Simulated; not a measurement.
# CsSbF6, r2SCANh: a self-consistent calculation at fixed positions

Program: an electronic-structure code (development build), plane waves with its own PAW datasets. The cell is strained, with displaced atoms. It was generated, and needn't be a real material.

## Input

Lengths are in Å, energies in eV and positions fractional. Keys for the starting density, mixing and convergence are left out.

```yaml
crystal:
  lattice:
    - [3.868893, 2.238243, 2.701273]
    - [-3.864903, 2.234503, 2.698645]
    - [-0.001243, -4.465322, 2.693807]
  atoms:
    - { symbol: Cs, position: [0.488891, 0.475366, 0.481363] }
    - { symbol: Sb, position: [0.957885, 0.972109, 0.006189] }
    - { symbol: F, position: [0.18261, 0.287427, 0.918046] }
    - { symbol: F, position: [0.91558, 0.203073, 0.287263] }
    - { symbol: F, position: [0.270805, 0.903134, 0.219988] }
    - { symbol: F, position: [0.805973, 0.650482, 0.090542] }
    - { symbol: F, position: [0.080756, 0.755552, 0.73701] }
    - { symbol: F, position: [0.716676, 0.112044, 0.797352] }
kpoints:
  mp_grid: { grid: [2, 2, 2], shift: [0, 0, 0] }
magnetization:
  spin_polarized: false
scf:
  occupations: { method: fermi_dirac }
hamiltonian:
  pseudopotentials: { kind: paw }
  xc: r2scanh
basis:
  ecutwfc: 500
```

## Result

The hybrid ran on the mesh above. Its free energy and density were then corrected to a 4×4×4 mesh, by adding the change that an r2SCAN run showed between the two meshes.

- Free energy: -17046.5768 eV per cell, -2130.8221 eV per atom (its zero depends on the PAW datasets)
- Valence electrons: 66
- k-points at the start of the run: 8
- Spin: not polarised

Electrons near each atom are the smooth valence density's integral over a sphere (radii in Å: Cs 1.40, Sb 1.40, F 0.96). The spheres may overlap, only waves up to 11 Å⁻¹ are summed, and the values aren't ionic charges.

| Atom | Electrons |
|---|---|
| Cs 1 | 6.69 |
| Sb 2 | 14.16 |
| F 3 | 6.73 |
| F 4 | 6.80 |
| F 5 | 6.75 |
| F 6 | 6.76 |
| F 7 | 6.76 |
| F 8 | 6.80 |

Long-wave Fourier components of the smooth valence density, as its integral over the cell times exp(-iG·r), in electrons:

| h k l | d, Å | Re | Im |
|---|---|---|---|
| 1 0 0 | 5.166 | 19.4 | 2.66 |
| 0 1 0 | 5.160 | 12.7 | -0.21 |
| 0 0 1 | 5.157 | 18.0 | -1.44 |
| 1 0 -1 | 3.870 | 15.9 | 2.96 |
| 0 1 -1 | 3.867 | 10.9 | 2.41 |
| 1 -1 0 | 3.867 | 9.70 | -1.14 |
| 1 1 0 | 3.467 | 13.8 | 3.16 |
| 1 0 1 | 3.463 | 14.9 | 2.80 |
| 0 1 1 | 3.462 | 11.8 | 0.90 |
| 1 1 -1 | 3.098 | 13.7 | 3.51 |
| 1 -1 -1 | 3.094 | 11.8 | 1.52 |
| 1 -1 1 | 3.093 | 9.31 | -2.48 |
| 1 1 1 | 2.698 | -20.4 | 0.35 |
| 2 0 0 | 2.583 | -2.78 | 3.05 |

This state isn't known to be the ground state.
